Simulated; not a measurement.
# Ni2In8Hf2, PBE: a self-consistent calculation at fixed positions

Program: an electronic-structure code (development build), plane waves with its own PAW datasets. The cell is a known structure type with other elements put in, at an estimated volume. It was generated, and needn't be a real material.

## Input

Lengths are in Å, energies in eV and positions fractional. Keys for the starting density, mixing and convergence are left out.

```yaml
crystal:
  lattice:
    - [4.290593, 0.0, 0.0]
    - [2.145297, -8.06692, 0.0]
    - [0.0, 0.0, -7.111017]
  atoms:
    - { symbol: Ni, position: [0.776, 0.448, 0.75] }
    - { symbol: Ni, position: [0.224, 0.552, 0.25] }
    - { symbol: In, position: [0.927, 0.146, 0.75] }
    - { symbol: In, position: [0.073, 0.854, 0.25] }
    - { symbol: In, position: [0.5, 0.0, 0.0] }
    - { symbol: In, position: [0.5, 0.0, 0.5] }
    - { symbol: Hf, position: [0.118, 0.764, 0.75] }
    - { symbol: Hf, position: [0.882, 0.236, 0.25] }
    - { symbol: In, position: [0.3154, 0.3692, 0.953] }
    - { symbol: In, position: [0.6846, 0.6308, 0.453] }
    - { symbol: In, position: [0.6846, 0.6308, 0.047] }
    - { symbol: In, position: [0.3154, 0.3692, 0.547] }
kpoints:
  mp_grid: { grid: [4, 3, 3], shift: [0.5, 0.5, 0.5] }
magnetization:
  spin_polarized: false
scf:
  occupations: { method: gaussian, width: 0.1278 }
  lower_state_search: "off"
hamiltonian:
  pseudopotentials: { kind: paw }
  xc: pbe
basis:
  ecutwfc: 420
```

## Result

- Free energy: -87904.3768 eV per cell, -7325.3647 eV per atom (its zero depends on the PAW datasets)
- Energy extrapolated to zero smearing: -87904.3390 eV per cell
- Valence electrons: 192
- k-points at the start of the run: 12
- Spin: not polarised

Electrons near each atom are the smooth valence density's integral over a sphere (radii in Å: Ni 1.38, In 1.40, Hf 1.40). The spheres may overlap, only waves up to 11 Å⁻¹ are summed, and the values aren't ionic charges.

| Atom | Electrons |
|---|---|
| Ni 1 | 17.83 |
| Ni 2 | 17.83 |
| In 3 | 11.63 |
| In 4 | 11.63 |
| In 5 | 11.51 |
| In 6 | 11.51 |
| Hf 7 | 23.70 |
| Hf 8 | 23.70 |
| In 9 | 11.66 |
| In 10 | 11.66 |
| In 11 | 11.66 |
| In 12 | 11.66 |

Long-wave Fourier components of the smooth valence density, as its integral over the cell times exp(-iG·r), in electrons:

| h k l | d, Å | Re | Im |
|---|---|---|---|
| 0 1 0 | 8.067 | -22.6 | 0.00 |
| 0 1 1 | 5.334 | -8.07 | 0.00 |
| 0 1 -1 | 5.334 | 8.07 | 0.00 |
| 1 1 0 | 4.146 | 18.2 | 0.00 |
| 1 0 0 | 4.146 | 18.2 | 0.00 |
| 0 2 0 | 4.034 | -4.39 | 0.00 |
| 1 0 1 | 3.582 | -1.67 | 0.00 |
| 1 0 -1 | 3.582 | 1.67 | 0.00 |
| 1 1 1 | 3.582 | 1.67 | 0.00 |
| 1 1 -1 | 3.582 | -1.67 | 0.00 |
| 0 0 2 | 3.555 | -38.9 | 0.00 |
| 0 2 1 | 3.508 | -17.9 | 0.00 |
| 0 2 -1 | 3.508 | 17.9 | 0.00 |
| 1 2 0 | 3.354 | -18.0 | 0.00 |

This state isn't known to be the ground state.
